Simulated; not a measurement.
# Br4, a composed functional: a self-consistent calculation at fixed positions

Program: an electronic-structure code (development build), plane waves with its own PAW datasets. The cell matches entry 9013118 of the Crystallography Open Database, at 0.972 times its volume per atom.

## Input

Lengths are in Å, energies in eV and positions fractional. Keys for the starting density, mixing and convergence are left out.

```yaml
crystal:
  lattice:
    - [3.297493, 2.255939, 0.0]
    - [3.297493, -2.255939, 0.0]
    - [0.0, 0.0, -8.626079]
  atoms:
    - { symbol: Br, position: [0.1361, 0.8639, 0.8895] }
    - { symbol: Br, position: [0.3639, 0.6361, 0.3895] }
    - { symbol: Br, position: [0.8639, 0.1361, 0.1105] }
    - { symbol: Br, position: [0.6361, 0.3639, 0.6105] }
kpoints:
  mp_grid: { grid: [5, 5, 2], shift: [0.0, 0.0, 0.0] }
magnetization:
  spin_polarized: false
scf:
  occupations: { method: fermi_dirac }
  lower_state_search: "off"
hamiltonian:
  pseudopotentials: { kind: paw }
  xc:
    exchange: { pbe: { weight: 1.0, kappa: 0.855, mu: 0.2793 } }
    correlation: pbesol
basis:
  ecutwfc: 420
```

## Result

- Free energy: -11287.8081 eV per cell, -2821.9520 eV per atom (its zero depends on the PAW datasets)
- Energy extrapolated to zero smearing: -11287.8081 eV per cell
- Valence electrons: 28
- k-points at the start of the run: 18
- Spin: not polarised

Electrons near each atom are the smooth valence density's integral over a sphere (radii in Å: Br 1.40). The spheres may overlap, only waves up to 11 Å⁻¹ are summed, and the values aren't ionic charges.

| Atom | Electrons |
|---|---|
| Br 1 | 6.04 |
| Br 2 | 6.04 |
| Br 3 | 6.04 |
| Br 4 | 6.04 |

Long-wave Fourier components of the smooth valence density, as its integral over the cell times exp(-iG·r), in electrons:

| h k l | d, Å | Re | Im |
|---|---|---|---|
| 0 0 2 | 4.313 | 3.29 | 0.00 |
| 1 0 1 | 3.419 | 6.84 | 0.00 |
| 1 0 -1 | 3.419 | 6.84 | 0.00 |
| 0 1 1 | 3.419 | 6.84 | 0.00 |
| 0 1 -1 | 3.419 | 6.84 | 0.00 |
| 1 1 0 | 3.297 | 12.7 | 0.00 |
| 0 1 2 | 2.819 | -7.40 | 0.00 |
| 0 1 -2 | 2.819 | 7.40 | 0.00 |
| 1 0 2 | 2.819 | 7.40 | 0.00 |
| 1 0 -2 | 2.819 | -7.40 | 0.00 |
| 1 1 2 | 2.620 | 1.60 | 0.00 |
| 1 1 -2 | 2.620 | 1.60 | 0.00 |
| 0 1 3 | 2.276 | -2.18 | 0.00 |
| 0 1 -3 | 2.276 | -2.18 | 0.00 |

This state isn't known to be the ground state.
